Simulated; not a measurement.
# Se2Ho2F2, PBE: a self-consistent calculation at fixed positions

Program: an electronic-structure code (development build), plane waves with its own PAW datasets. The cell is a known structure type with other elements put in, at an estimated volume. It was generated, and needn't be a real material.

## Input

Lengths are in Å, energies in eV and positions fractional. Keys for the starting density, mixing and convergence are left out.

```yaml
crystal:
  lattice:
    - [4.15055889, 0.0, 0.0]
    - [-2.07527894, 3.59449547, 0.0]
    - [-2.07527894, 1.19816482, 8.57311841]
  atoms:
    - { symbol: Se, position: [0.3911, 0.6089, 0.1733] }
    - { symbol: Se, position: [0.6089, 0.3911, 0.8267] }
    - { symbol: Ho, position: [0.5, 0.5, 0.5], spin: 4.0 }
    - { symbol: F, position: [0.1673, 0.8327, 0.5019] }
    - { symbol: F, position: [0.8327, 0.1673, 0.4981] }
    - { symbol: Ho, position: [0.0, 0.0, 0.0], spin: -4.0 }
kpoints:
  mp_grid: { grid: [5, 5, 2], shift: [0.0, 0.0, 0.5] }
magnetization:
  spin_polarized: true
scf:
  occupations: { method: fermi_dirac }
hamiltonian:
  pseudopotentials: { kind: paw }
  xc: pbe
basis:
  ecutwfc: 420
```

## Result

- Free energy: -35204.0401 eV per cell, -5867.3400 eV per atom (its zero depends on the PAW datasets)
- Energy extrapolated to zero smearing: -35204.0102 eV per cell
- Valence electrons: 88
- k-points at the start of the run: 25 (the crystal's symmetry wasn't imposed)
- Spin: collinear
- Total spin moment of the cell: about 0.0 μB

Electrons near each atom are the smooth valence density's integral over a sphere (radii in Å: Se 1.40, Ho 1.40, F 0.96). The spheres may overlap, only waves up to 11 Å⁻¹ are summed, and the values aren't ionic charges. The spin moments are the program's own, from other spheres that don't overlap.

| Atom | Electrons | Spin moment, μB |
|---|---|---|
| Se 1 | 15.17 | -0.01 |
| Se 2 | 15.17 | -0.01 |
| Ho 3 | 18.69 | 3.81 |
| F 4 | 6.72 | 0.01 |
| F 5 | 6.72 | 0.01 |
| Ho 6 | 18.83 | -3.77 |

Long-wave Fourier components of the smooth valence density, as the integral over the cell of the density times exp(-iG·r), in electrons:

| h k l | d, Å | Re | Im |
|---|---|---|---|
| 0 0 1 | 8.573 | 0.47 | 0.00 |
| 0 0 2 | 4.287 | 30.1 | 0.00 |
| 0 1 0 | 3.560 | -12.8 | 0.00 |
| 1 0 0 | 3.560 | -12.8 | 0.00 |
| 1 -1 -1 | 3.560 | -12.8 | 0.00 |
| 0 1 1 | 3.462 | 28.1 | 0.00 |
| 1 0 -1 | 3.462 | 28.1 | 0.00 |
| 1 -1 0 | 3.462 | 28.1 | 0.00 |
| 0 1 -1 | 3.138 | 1.49 | 0.00 |
| 1 0 1 | 3.138 | 1.49 | 0.00 |
| 1 -1 -2 | 3.138 | 1.49 | 0.00 |
| 0 1 2 | 2.946 | 26.5 | 0.00 |
| 1 0 -2 | 2.946 | 26.5 | 0.00 |
| 1 -1 1 | 2.946 | 26.5 | 0.00 |

This state isn't known to be the ground state. An open f shell has many self-consistent states, and a run often ends in a higher one.
